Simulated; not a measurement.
# In2Cr2Cl8, r2SCAN: a self-consistent calculation at fixed positions

Program: an electronic-structure code (development build), plane waves with its own PAW datasets. The cell is a known structure type with other elements put in, at an estimated volume. It was generated, and needn't be a real material.

## Input

Lengths are in Å, energies in eV and positions fractional. Keys for the starting density, mixing and convergence are left out.

```yaml
crystal:
  lattice:
    - [5.93837266, 0.0, 0.0]
    - [0.0, 6.87687182, 0.0]
    - [-0.40933675, 0.0, 6.16288132]
  atoms:
    - { symbol: In, position: [0.5, 0.711, 0.25] }
    - { symbol: In, position: [0.5, 0.289, 0.75] }
    - { symbol: Cr, position: [0.0, 0.159, 0.25] }
    - { symbol: Cr, position: [0.0, 0.841, 0.75] }
    - { symbol: Cl, position: [0.214, 0.861, 0.492] }
    - { symbol: Cl, position: [0.786, 0.861, 0.008] }
    - { symbol: Cl, position: [0.786, 0.139, 0.508] }
    - { symbol: Cl, position: [0.214, 0.139, 0.992] }
    - { symbol: Cl, position: [0.242, 0.407, 0.399] }
    - { symbol: Cl, position: [0.758, 0.407, 0.101] }
    - { symbol: Cl, position: [0.758, 0.593, 0.601] }
    - { symbol: Cl, position: [0.242, 0.593, 0.899] }
kpoints:
  mp_grid: { grid: [3, 3, 3], shift: [0.5, 0.5, 0.0] }
magnetization:
  spin_polarized: false
scf:
  occupations: { method: fermi_dirac }
  lower_state_search: "off"
hamiltonian:
  pseudopotentials: { kind: paw }
  xc: r2scan
basis:
  ecutwfc: 500
```

## Result

- Free energy: -26664.2653 eV per cell, -2222.0221 eV per atom (its zero depends on the PAW datasets)
- Energy extrapolated to zero smearing: -26664.0089 eV per cell
- Valence electrons: 110
- k-points at the start of the run: 10
- Spin: not polarised

Electrons near each atom are the smooth valence density's integral over a sphere (radii in Å: In 1.40, Cr 1.40, Cl 1.28). The spheres may overlap, only waves up to 11 Å⁻¹ are summed, and the values aren't ionic charges.

| Atom | Electrons |
|---|---|
| In 1 | 11.36 |
| In 2 | 11.36 |
| Cr 3 | 13.66 |
| Cr 4 | 13.66 |
| Cl 5 | 6.39 |
| Cl 6 | 6.39 |
| Cl 7 | 6.39 |
| Cl 8 | 6.39 |
| Cl 9 | 6.28 |
| Cl 10 | 6.28 |
| Cl 11 | 6.28 |
| Cl 12 | 6.28 |

Long-wave Fourier components of the smooth valence density, as its integral over the cell times exp(-iG·r), in electrons:

| h k l | d, Å | Re | Im |
|---|---|---|---|
| 0 1 0 | 6.877 | 3.38 | 0.00 |
| 1 0 0 | 5.925 | 9.33 | 0.00 |
| 0 1 1 | 4.590 | -6.23 | 0.00 |
| 0 1 -1 | 4.590 | 6.23 | 0.00 |
| 1 1 0 | 4.489 | 19.0 | 0.00 |
| 1 -1 0 | 4.489 | 19.0 | 0.00 |
| 1 1 -1 | 3.718 | 29.5 | 0.00 |
| 1 -1 -1 | 3.718 | -29.5 | 0.00 |
| 1 1 1 | 3.545 | -39.0 | 0.00 |
| 1 -1 1 | 3.545 | 39.0 | 0.00 |
| 0 2 0 | 3.438 | -19.7 | 0.00 |
| 0 0 2 | 3.081 | -15.5 | 0.00 |
| 0 2 1 | 3.003 | -15.7 | 0.00 |
| 0 2 -1 | 3.003 | 15.7 | 0.00 |

This state isn't known to be the ground state.
